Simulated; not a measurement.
# Sb2DyAu2, r2SCAN: a self-consistent calculation at fixed positions

Program: an electronic-structure code (development build), plane waves with its own PAW datasets. The cell is a known structure type with other elements put in, at an estimated volume. It was generated, and needn't be a real material.

## Input

Lengths are in Å, energies in eV and positions fractional. Keys for the starting density, mixing and convergence are left out.

```yaml
crystal:
  lattice:
    - [0.0, 4.570226, 0.0]
    - [4.570226, 0.0, 0.0]
    - [2.285113, 2.285113, -5.49879]
  atoms:
    - { symbol: Sb, position: [0.39, 0.39, 0.22] }
    - { symbol: Sb, position: [0.61, 0.61, 0.78] }
    - { symbol: Dy, position: [0.0, 0.0, 0.0] }
    - { symbol: Au, position: [0.75, 0.25, 0.5] }
    - { symbol: Au, position: [0.25, 0.75, 0.5] }
kpoints:
  mp_grid: { grid: [4, 4, 4], shift: [0.0, 0.0, 0.0] }
magnetization:
  spin_polarized: false
scf:
  occupations: { method: gaussian, width: 0.0233 }
  lower_state_search: standard
hamiltonian:
  pseudopotentials: { kind: paw }
  xc: r2scan
basis:
  ecutwfc: 500
```

## Result

- Free energy: -49939.3252 eV per cell, -9987.8650 eV per atom (its zero depends on the PAW datasets)
- Energy extrapolated to zero smearing: -49939.3196 eV per cell
- Valence electrons: 88
- k-points at the start of the run: 36 (the crystal's symmetry wasn't imposed)
- Spin: not polarised

Electrons near each atom are the smooth valence density's integral over a sphere (radii in Å: Sb 1.40, Dy 1.40, Au 1.40). The spheres may overlap, only waves up to 11 Å⁻¹ are summed, and the values aren't ionic charges.

| Atom | Electrons |
|---|---|
| Sb 1 | 13.42 |
| Sb 2 | 13.42 |
| Dy 3 | 17.78 |
| Au 4 | 17.96 |
| Au 5 | 17.96 |

Long-wave Fourier components of the smooth valence density, as its integral over the cell times exp(-iG·r), in electrons:

| h k l | d, Å | Re | Im |
|---|---|---|---|
| 0 0 1 | 5.499 | -11.1 | 0.00 |
| 0 1 0 | 4.220 | -1.88 | 0.00 |
| 0 1 1 | 4.220 | -1.89 | 0.00 |
| 1 0 0 | 4.220 | -1.89 | 0.00 |
| 1 0 1 | 4.220 | -1.89 | 0.00 |
| 1 1 1 | 3.232 | 7.04 | 0.00 |
| 1 -1 0 | 3.232 | 7.04 | 0.00 |
| 0 1 2 | 2.860 | 20.4 | 0.00 |
| 0 1 -1 | 2.860 | 20.4 | 0.00 |
| 1 0 2 | 2.860 | 20.4 | 0.00 |
| 1 0 -1 | 2.860 | 20.4 | 0.00 |
| 1 1 0 | 2.786 | 37.1 | 0.00 |
| 1 1 2 | 2.786 | 37.1 | 0.00 |
| 1 -1 1 | 2.786 | 37.1 | 0.00 |

This state isn't known to be the ground state.
